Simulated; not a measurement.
# PtCoF6, PBE +U: a self-consistent calculation at fixed positions

Program: an electronic-structure code (development build), plane waves with its own PAW datasets. The cell is strained, with displaced atoms. It was generated, and needn't be a real material.

## Input

Lengths are in Å, energies in eV and positions fractional. Keys for the starting density, mixing and convergence are left out.

```yaml
crystal:
  lattice:
    - [5.095129, -0.082383, 0.010261]
    - [-2.618911, 4.166218, -0.115827]
    - [0.057011, -2.867695, 4.686807]
  atoms:
    - { symbol: Pt, position: [0.008051, 0.996884, 0.991383] }
    - { symbol: Co, position: [0.505614, 0.003664, 0.504997] }
    - { symbol: F, position: [0.241506, 0.864885, 0.731483] }
    - { symbol: F, position: [0.876116, 0.111172, 0.744572] }
    - { symbol: F, position: [0.623322, 0.502602, 0.751016] }
    - { symbol: F, position: [0.749444, 0.129484, 0.26195] }
    - { symbol: F, position: [0.14048, 0.888018, 0.238587] }
    - { symbol: F, position: [0.342194, 0.476549, 0.240716] }
kpoints:
  mp_grid: { grid: [5, 5, 4], shift: [0.0, 0.5, 0.5] }
magnetization:
  spin_polarized: true
  magnetic_field: 30.6
scf:
  occupations: { method: fermi_dirac }
hamiltonian:
  pseudopotentials: { kind: paw }
  xc: pbe
  hubbard:
    projectors: all-electron-ortho-atomic
    sites: [{ species: Co, l: d, u_eff: 1.9 }]
basis:
  ecutwfc: 420
```

## Result

- Free energy: -22492.8607 eV per cell, -2811.6076 eV per atom (its zero depends on the PAW datasets)
- Energy extrapolated to zero smearing: -22492.8598 eV per cell
- Valence electrons: 77
- k-points at the start of the run: 50
- Spin: collinear
- Total spin moment of the cell: about 3.0 μB

Electrons near each atom are the smooth valence density's integral over a sphere (radii in Å: Pt 1.40, Co 1.39, F 0.96). The spheres may overlap, only waves up to 11 Å⁻¹ are summed, and the values aren't ionic charges. The spin moments are the program's own, from other spheres that don't overlap.

| Atom | Electrons | Spin moment, μB |
|---|---|---|
| Pt 1 | 18.07 | 0.04 |
| Co 2 | 17.14 | 2.46 |
| F 3 | 6.75 | 0.04 |
| F 4 | 6.74 | 0.04 |
| F 5 | 6.84 | 0.05 |
| F 6 | 6.70 | 0.05 |
| F 7 | 6.75 | 0.03 |
| F 8 | 6.93 | 0.03 |

Eigenvalues of the Hubbard occupation matrices (spin up; spin down):

- Co 2 3d: 0.95 0.97 1.00 1.00 1.00; 0.08 0.12 0.14 0.94 0.98

Long-wave Fourier components of the smooth valence density, as the integral over the cell of the density times exp(-iG·r), in electrons:

| h k l | d, Å | Re | Im |
|---|---|---|---|
| 0 0 1 | 4.608 | -1.10 | 1.19 |
| 1 -1 0 | 4.155 | -0.66 | -0.50 |
| 1 0 0 | 4.051 | -0.02 | -1.40 |
| 0 1 -1 | 4.005 | 0.19 | -0.14 |
| 1 -1 1 | 3.763 | 31.9 | 0.14 |
| 1 0 -1 | 3.673 | 31.6 | -1.63 |
| 0 1 0 | 3.460 | 30.1 | -0.67 |
| 0 1 -2 | 2.719 | 15.4 | 0.79 |
| 1 -1 -1 | 2.678 | 17.8 | -2.11 |
| 1 0 1 | 2.654 | 15.8 | -1.34 |
| 2 -1 0 | 2.546 | 7.46 | -0.99 |
| 1 -2 1 | 2.451 | 5.75 | -0.51 |
| 1 1 -1 | 2.384 | 6.32 | -2.43 |
| 1 -1 2 | 2.373 | -3.95 | 0.81 |

This state isn't known to be the ground state.
